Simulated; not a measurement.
# Tl2Zn2, a composed functional: a self-consistent calculation at fixed positions

Program: an electronic-structure code (development build), plane waves with its own PAW datasets. The cell is a known structure type with other elements put in, then strained and with its atoms displaced. It was generated, and needn't be a real material.

## Input

Lengths are in Å, energies in eV and positions fractional. Keys for the starting density, mixing and convergence are left out.

```yaml
crystal:
  lattice:
    - [2.250034, 3.880169, -0.010092]
    - [-2.16577, 3.831519, -0.100999]
    - [0.146552, -0.103398, 7.249861]
  atoms:
    - { symbol: Tl, position: [0.327151, 0.283575, 0.392906] }
    - { symbol: Tl, position: [0.59765, 0.684004, 0.860634] }
    - { symbol: Zn, position: [0.295691, 0.33121, 0.969633] }
    - { symbol: Zn, position: [0.583413, 0.720073, 0.505777] }
kpoints:
  mp_grid: { grid: [3, 3, 2], shift: [0, 0, 0] }
magnetization:
  spin_polarized: false
scf:
  occupations: { method: fermi_dirac }
hamiltonian:
  pseudopotentials: { kind: paw }
  xc: { preset: r2scan0, exx: 0.152 }
basis:
  ecutwfc: 500
```

## Result

The hybrid ran on the mesh above. Its free energy and density were then corrected to a 5×5×3 mesh, by adding the change that an r2SCAN run showed between the two meshes.

- Free energy: -29560.9602 eV per cell, -7390.2400 eV per atom (its zero depends on the PAW datasets)
- Valence electrons: 50
- k-points at the start of the run: 10
- Spin: not polarised

Electrons near each atom are the smooth valence density's integral over a sphere (radii in Å: Tl 1.40, Zn 1.40). The spheres may overlap, only waves up to 11 Å⁻¹ are summed, and the values aren't ionic charges.

| Atom | Electrons |
|---|---|
| Tl 1 | 11.34 |
| Tl 2 | 11.40 |
| Zn 3 | 11.12 |
| Zn 4 | 11.33 |

Long-wave Fourier components of the smooth valence density, as its integral over the cell times exp(-iG·r), in electrons:

| h k l | d, Å | Re | Im |
|---|---|---|---|
| 0 0 1 | 7.243 | -1.81 | 4.18 |
| 1 0 0 | 3.868 | -22.0 | -6.99 |
| 1 1 0 | 3.854 | -18.0 | -5.12 |
| 0 1 0 | 3.792 | -11.5 | 0.54 |
| 0 0 2 | 3.622 | 18.1 | 18.8 |
| 1 1 -1 | 3.444 | -7.62 | 4.68 |
| 1 0 1 | 3.442 | -2.29 | -8.07 |
| 0 1 -1 | 3.431 | 5.70 | -3.65 |
| 1 0 -1 | 3.382 | 10.3 | -1.28 |
| 1 1 1 | 3.362 | 8.45 | 7.20 |
| 0 1 1 | 3.293 | -12.1 | -8.28 |
| 0 1 -2 | 2.687 | -8.33 | 3.94 |
| 1 1 -2 | 2.679 | -7.92 | 7.34 |
| 1 0 2 | 2.672 | -3.73 | -12.8 |

This state isn't known to be the ground state.
